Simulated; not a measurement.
# BaMnO3, a composed functional: a self-consistent calculation at fixed positions

Program: an electronic-structure code (development build), plane waves with its own PAW datasets. The cell is a known structure type with other elements put in, at an estimated volume. It was generated, and needn't be a real material.

## Input

Lengths are in Å, energies in eV and positions fractional. Keys for the starting density, mixing and convergence are left out.

```yaml
crystal:
  lattice:
    - [3.98029928, 0.0, 0.0]
    - [0.0, 3.98029928, 0.0]
    - [0.0, 0.0, 3.98029928]
  atoms:
    - { symbol: Ba, position: [0.0, 0.0, 0.0], spin: 0.0 }
    - { symbol: Mn, position: [0.5, 0.5, 0.5], spin: 3.15 }
    - { symbol: O, position: [0.0, 0.5, 0.5], spin: 0.0 }
    - { symbol: O, position: [0.5, 0.0, 0.5], spin: 0.0 }
    - { symbol: O, position: [0.5, 0.5, 0.0], spin: 0.0 }
  symmetry: { detect: false, time_reversal: true }
kpoints:
  mp_grid: { grid: [3, 3, 3], shift: [0, 0, 0] }
magnetization:
  spin_polarized: true
scf:
  occupations: { method: fermi_dirac }
hamiltonian:
  pseudopotentials: { kind: paw }
  xc: { exchange: pbe, correlation: pbe, exx: { coeff: 0.129 } }
basis:
  ecutwfc: 420
```

## Result

The hybrid ran on the mesh above. Its free energy and density were then corrected to a 5×5×5 mesh, by adding the change that a PBE run showed between the two meshes.

- Free energy: -11554.9552 eV per cell, -2310.9910 eV per atom (its zero depends on the PAW datasets)
- Valence electrons: 43
- k-points at the start of the run: 14
- Spin: collinear
- Total spin moment of the cell: about 3.5 μB

Electrons near each atom are the smooth valence density's integral over a sphere (radii in Å: Ba 1.40, Mn 1.40, O 0.95). The spheres may overlap, only waves up to 11 Å⁻¹ are summed, and the values aren't ionic charges. The spin moments are the program's own, from other spheres that don't overlap.

| Atom | Electrons | Spin moment, μB |
|---|---|---|
| Ba 1 | 7.44 | 0.01 |
| Mn 2 | 14.96 | 2.83 |
| O 3 | 5.65 | 0.14 |
| O 4 | 5.66 | 0.09 |
| O 5 | 5.65 | 0.14 |

Long-wave Fourier components of the smooth valence density, as the integral over the cell of the density times exp(-iG·r), in electrons:

| h k l | d, Å | Re | Im |
|---|---|---|---|
| 0 0 1 | 3.980 | -11.6 | 0.00 |
| 0 1 0 | 3.980 | -11.5 | 0.00 |
| 1 0 0 | 3.980 | -11.6 | 0.00 |
| 0 1 1 | 2.814 | 8.46 | 0.00 |
| 0 1 -1 | 2.814 | 8.46 | 0.00 |
| 1 0 1 | 2.814 | 8.46 | 0.00 |
| 1 0 -1 | 2.814 | 8.46 | 0.00 |
| 1 1 0 | 2.814 | 8.46 | 0.00 |
| 1 -1 0 | 2.814 | 8.46 | 0.00 |
| 1 1 1 | 2.298 | 4.06 | 0.00 |
| 1 1 -1 | 2.298 | 4.06 | 0.00 |
| 1 -1 1 | 2.298 | 4.06 | 0.00 |
| 1 -1 -1 | 2.298 | 4.06 | 0.00 |
| 0 0 2 | 1.990 | 17.3 | 0.00 |

This state isn't known to be the ground state. The atoms' spin moments are those before the correction to the finer mesh.
